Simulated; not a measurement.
# CuS2, B3LYP: a self-consistent calculation at fixed positions

Program: an electronic-structure code (development build), plane waves with its own PAW datasets. The cell is a known structure type with other elements put in, at an estimated volume. It was generated, and needn't be a real material.

## Input

Lengths are in Å, energies in eV and positions fractional. Keys for the starting density, mixing and convergence are left out.

```yaml
crystal:
  lattice:
    - [1.53954975, 2.66657866, 0.0]
    - [-1.53954975, 2.66657866, 0.0]
    - [-1.53954975, 0.88885658, 5.95357673]
  atoms:
    - { symbol: Cu, position: [0.0, 0.0, 0.0], spin: 1.0 }
    - { symbol: S, position: [0.25, 0.5, 0.75] }
    - { symbol: S, position: [0.417, 0.166, 0.251] }
kpoints:
  mp_grid: { grid: [4, 4, 2], shift: [0, 0, 0] }
magnetization:
  spin_polarized: true
scf:
  occupations: { method: fermi_dirac }
hamiltonian:
  pseudopotentials: { kind: paw }
  xc: b3lyp
basis:
  ecutwfc: 420
```

## Result

The hybrid ran on the mesh above. Its free energy and density were then corrected to a 7×7×3 mesh, by adding the change that a BLYP run showed between the two meshes.

- Free energy: -8443.8512 eV per cell, -2814.6171 eV per atom (its zero depends on the PAW datasets)
- Valence electrons: 31
- k-points at the start of the run: 14
- Spin: collinear
- Total spin moment of the cell: about 0.1 μB

Electrons near each atom are the smooth valence density's integral over a sphere (radii in Å: Cu 1.40, S 1.32). The spheres may overlap, only waves up to 11 Å⁻¹ are summed, and the values aren't ionic charges. The spin moments are the program's own, from other spheres that don't overlap.

| Atom | Electrons | Spin moment, μB |
|---|---|---|
| Cu 1 | 19.09 | 0.03 |
| S 2 | 5.23 | 0.03 |
| S 3 | 5.21 | 0.04 |

Long-wave Fourier components of the smooth valence density, as its integral over the cell times exp(-iG·r), in electrons:

| h k l | d, Å | Re | Im |
|---|---|---|---|
| 0 0 1 | 5.954 | 17.5 | 0.00 |
| 0 0 2 | 2.977 | 9.36 | 0.03 |
| 1 0 0 | 2.637 | 11.9 | -2.97 |
| 0 1 1 | 2.637 | 11.9 | -2.97 |
| 1 1 0 | 2.637 | 11.9 | 2.97 |
| 1 0 -1 | 2.555 | 12.5 | -1.61 |
| 0 1 0 | 2.555 | 12.5 | -1.60 |
| 1 1 1 | 2.555 | 12.5 | 1.61 |
| 0 1 2 | 2.289 | 13.2 | 1.15 |
| 1 0 1 | 2.289 | 13.2 | 1.14 |
| 1 1 -1 | 2.289 | 13.2 | -1.14 |
| 0 1 -1 | 2.137 | 12.9 | 1.59 |
| 1 0 -2 | 2.137 | 12.9 | 1.59 |
| 1 1 2 | 2.137 | 12.9 | -1.59 |

This state isn't known to be the ground state.
